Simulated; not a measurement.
# Cu2Na2Te2, r2SCAN: a self-consistent calculation at fixed positions

Program: an electronic-structure code (development build), plane waves with its own PAW datasets. The cell matches entry 7221371 of the Crystallography Open Database, at 0.974 times its volume per atom.

## Input

Lengths are in Å, energies in eV and positions fractional. Keys for the starting density, mixing and convergence are left out.

```yaml
crystal:
  lattice:
    - [4.34205, 0.0, 0.0]
    - [0.0, 4.34205, 0.0]
    - [0.0, 0.0, 7.048396]
  atoms:
    - { symbol: Cu, position: [0.75, 0.25, 0.5] }
    - { symbol: Cu, position: [0.25, 0.75, 0.5] }
    - { symbol: Na, position: [0.25, 0.25, 0.166] }
    - { symbol: Na, position: [0.75, 0.75, 0.834] }
    - { symbol: Te, position: [0.25, 0.25, 0.723] }
    - { symbol: Te, position: [0.75, 0.75, 0.277] }
kpoints:
  mp_grid: { grid: [4, 4, 3], shift: [0.5, 0.5, 0.5] }
magnetization:
  spin_polarized: false
scf:
  occupations: { method: fermi_dirac, width: 0.0176 }
  lower_state_search: "off"
hamiltonian:
  pseudopotentials: { kind: paw }
  xc: r2scan
basis:
  ecutwfc: 500
```

## Result

- Free energy: -30232.9029 eV per cell, -5038.8171 eV per atom (its zero depends on the PAW datasets)
- Energy extrapolated to zero smearing: -30232.9029 eV per cell
- Valence electrons: 88
- k-points at the start of the run: 6
- Spin: not polarised

Electrons near each atom are the smooth valence density's integral over a sphere (radii in Å: Cu 1.40, Na 1.40, Te 1.40). The spheres may overlap, only waves up to 11 Å⁻¹ are summed, and the values aren't ionic charges.

| Atom | Electrons |
|---|---|
| Cu 1 | 18.45 |
| Cu 2 | 18.45 |
| Na 3 | 8.29 |
| Na 4 | 8.29 |
| Te 5 | 14.26 |
| Te 6 | 14.26 |

Long-wave Fourier components of the smooth valence density, as its integral over the cell times exp(-iG·r), in electrons:

| h k l | d, Å | Re | Im |
|---|---|---|---|
| 0 0 1 | 7.048 | -32.5 | 0.00 |
| 0 1 1 | 3.697 | 9.44 | 0.00 |
| 0 1 -1 | 3.697 | -9.44 | 0.00 |
| 1 0 1 | 3.697 | 9.44 | 0.00 |
| 1 0 -1 | 3.697 | -9.44 | 0.00 |
| 0 0 2 | 3.524 | 3.87 | 0.00 |
| 1 1 0 | 3.070 | -3.08 | 0.00 |
| 1 -1 0 | 3.070 | 3.08 | 0.00 |
| 1 1 1 | 2.815 | -31.9 | 0.00 |
| 1 1 -1 | 2.815 | -31.9 | 0.00 |
| 1 -1 1 | 2.815 | 31.9 | 0.00 |
| 1 -1 -1 | 2.815 | 31.9 | 0.00 |
| 0 1 2 | 2.736 | -16.8 | 0.00 |
| 0 1 -2 | 2.736 | 16.8 | 0.00 |

This state isn't known to be the ground state.
